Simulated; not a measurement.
# Mo2Al2Si2, r2SCAN: a self-consistent calculation at fixed positions

Program: an electronic-structure code (development build), plane waves with its own PAW datasets. The cell is a known structure type with other elements put in, then strained and with its atoms displaced. It was generated, and needn't be a real material.

## Input

Lengths are in Å, energies in eV and positions fractional. Keys for the starting density, mixing and convergence are left out.

```yaml
crystal:
  lattice:
    - [3.544372, -0.012188, -0.036773]
    - [1.798719, -7.620415, 0.006682]
    - [0.035514, 0.011121, -3.420978]
  atoms:
    - { symbol: Mo, position: [0.072727, 0.81013, 0.751658] }
    - { symbol: Mo, position: [0.845428, 0.16052, 0.279911] }
    - { symbol: Al, position: [0.314354, 0.407326, 0.78948] }
    - { symbol: Al, position: [0.706763, 0.599975, 0.309804] }
    - { symbol: Si, position: [0.438372, 0.094747, 0.69527] }
    - { symbol: Si, position: [0.506817, 0.922408, 0.264874] }
kpoints:
  mp_grid: { grid: [5, 3, 5], shift: [0.0, 0.0, 0.0] }
magnetization:
  spin_polarized: false
scf:
  occupations: { method: tetrahedron }
  lower_state_search: "off"
hamiltonian:
  pseudopotentials: { kind: paw }
  xc: r2scan
basis:
  ecutwfc: 500
```

## Result

- Free energy: -12292.1557 eV per cell, -2048.6926 eV per atom (its zero depends on the PAW datasets)
- Valence electrons: 42
- k-points at the start of the run: 38
- Spin: not polarised

Electrons near each atom are the smooth valence density's integral over a sphere (radii in Å: Mo 1.40, Al 1.40, Si 1.40). The spheres may overlap, only waves up to 11 Å⁻¹ are summed, and the values aren't ionic charges.

| Atom | Electrons |
|---|---|
| Mo 1 | 12.69 |
| Mo 2 | 13.05 |
| Al 3 | 2.06 |
| Al 4 | 2.10 |
| Si 5 | 4.68 |
| Si 6 | 4.46 |

Long-wave Fourier components of the smooth valence density, as its integral over the cell times exp(-iG·r), in electrons:

| h k l | d, Å | Re | Im |
|---|---|---|---|
| 0 1 0 | 7.614 | 13.2 | 0.83 |
| 0 2 0 | 3.807 | -8.56 | -2.40 |
| 1 1 0 | 3.457 | 12.1 | 5.39 |
| 1 0 0 | 3.446 | 9.32 | 2.97 |
| 0 0 1 | 3.420 | -2.46 | 0.04 |
| 0 1 -1 | 3.128 | 11.1 | 2.85 |
| 0 1 1 | 3.112 | -13.6 | -0.10 |
| 1 2 0 | 2.915 | 0.51 | 0.39 |
| 1 -1 0 | 2.896 | -4.40 | -0.95 |
| 0 2 -1 | 2.553 | 9.62 | 3.52 |
| 0 3 0 | 2.538 | -11.9 | -3.46 |
| 0 2 1 | 2.536 | -8.88 | -0.64 |
| 1 1 1 | 2.454 | -5.48 | -1.36 |
| 1 0 1 | 2.454 | 7.60 | 1.18 |

This state isn't known to be the ground state.
